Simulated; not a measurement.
# Cl2CdGeTe4, r2SCAN: a self-consistent calculation at fixed positions

Program: an electronic-structure code (development build), plane waves with its own PAW datasets. The cell is a known structure type with other elements put in, at an estimated volume. It was generated, and needn't be a real material.

## Input

Lengths are in Å, energies in eV and positions fractional. Keys for the starting density, mixing and convergence are left out.

```yaml
crystal:
  lattice:
    - [-4.210761, 4.210761, 3.555223]
    - [4.210761, -4.210761, 3.555223]
    - [4.210761, 4.210761, -3.555223]
  atoms:
    - { symbol: Cl, position: [0.5, 0.0, 0.5] }
    - { symbol: Cl, position: [0.0, 0.5, 0.5] }
    - { symbol: Cd, position: [0.5, 0.5, 0.0] }
    - { symbol: Ge, position: [0.0, 0.0, 0.0] }
    - { symbol: Te, position: [0.94972, 0.94972, 0.34988] }
    - { symbol: Te, position: [0.05028, 0.40016, 0.0] }
    - { symbol: Te, position: [0.59984, 0.59984, 0.65012] }
    - { symbol: Te, position: [0.40016, 0.05028, 0.0] }
kpoints:
  mp_grid: { grid: [4, 4, 3], shift: [0.5, 0.5, 0.5] }
magnetization:
  spin_polarized: false
scf:
  occupations: { method: gaussian, width: 0.2024 }
  lower_state_search: "off"
hamiltonian:
  pseudopotentials: { kind: paw }
  xc: r2scan
basis:
  ecutwfc: 500
```

## Result

- Free energy: -42717.1619 eV per cell, -5339.6452 eV per atom (its zero depends on the PAW datasets)
- Energy extrapolated to zero smearing: -42717.0545 eV per cell
- Valence electrons: 112
- k-points at the start of the run: 16
- Spin: not polarised

Electrons near each atom are the smooth valence density's integral over a sphere (radii in Å: Cl 1.28, Cd 1.40, Ge 1.40, Te 1.40). The spheres may overlap, only waves up to 11 Å⁻¹ are summed, and the values aren't ionic charges.

| Atom | Electrons |
|---|---|
| Cl 1 | 6.03 |
| Cl 2 | 6.03 |
| Cd 3 | 18.69 |
| Ge 4 | 12.89 |
| Te 5 | 13.97 |
| Te 6 | 13.97 |
| Te 7 | 13.97 |
| Te 8 | 13.97 |

Long-wave Fourier components of the smooth valence density, as its integral over the cell times exp(-iG·r), in electrons:

| h k l | d, Å | Re | Im |
|---|---|---|---|
| 0 0 1 | 5.955 | 29.4 | 0.00 |
| 1 -1 0 | 5.955 | 29.4 | 0.00 |
| 0 1 0 | 5.433 | -1.56 | 0.00 |
| 0 1 -1 | 5.433 | -1.56 | 0.00 |
| 1 0 0 | 5.433 | -1.56 | 0.00 |
| 1 0 -1 | 5.433 | -1.56 | 0.00 |
| 1 -1 -1 | 4.211 | 9.62 | 0.00 |
| 1 -1 1 | 4.211 | 9.62 | 0.00 |
| 1 1 -1 | 3.555 | -6.62 | 0.00 |
| 0 1 1 | 3.328 | -5.83 | -29.0 |
| 0 1 -2 | 3.328 | -5.83 | -29.0 |
| 1 0 1 | 3.328 | -5.83 | -29.0 |
| 1 0 -2 | 3.328 | -5.83 | -29.0 |
| 1 -2 0 | 3.328 | -5.82 | -29.0 |

This state isn't known to be the ground state.
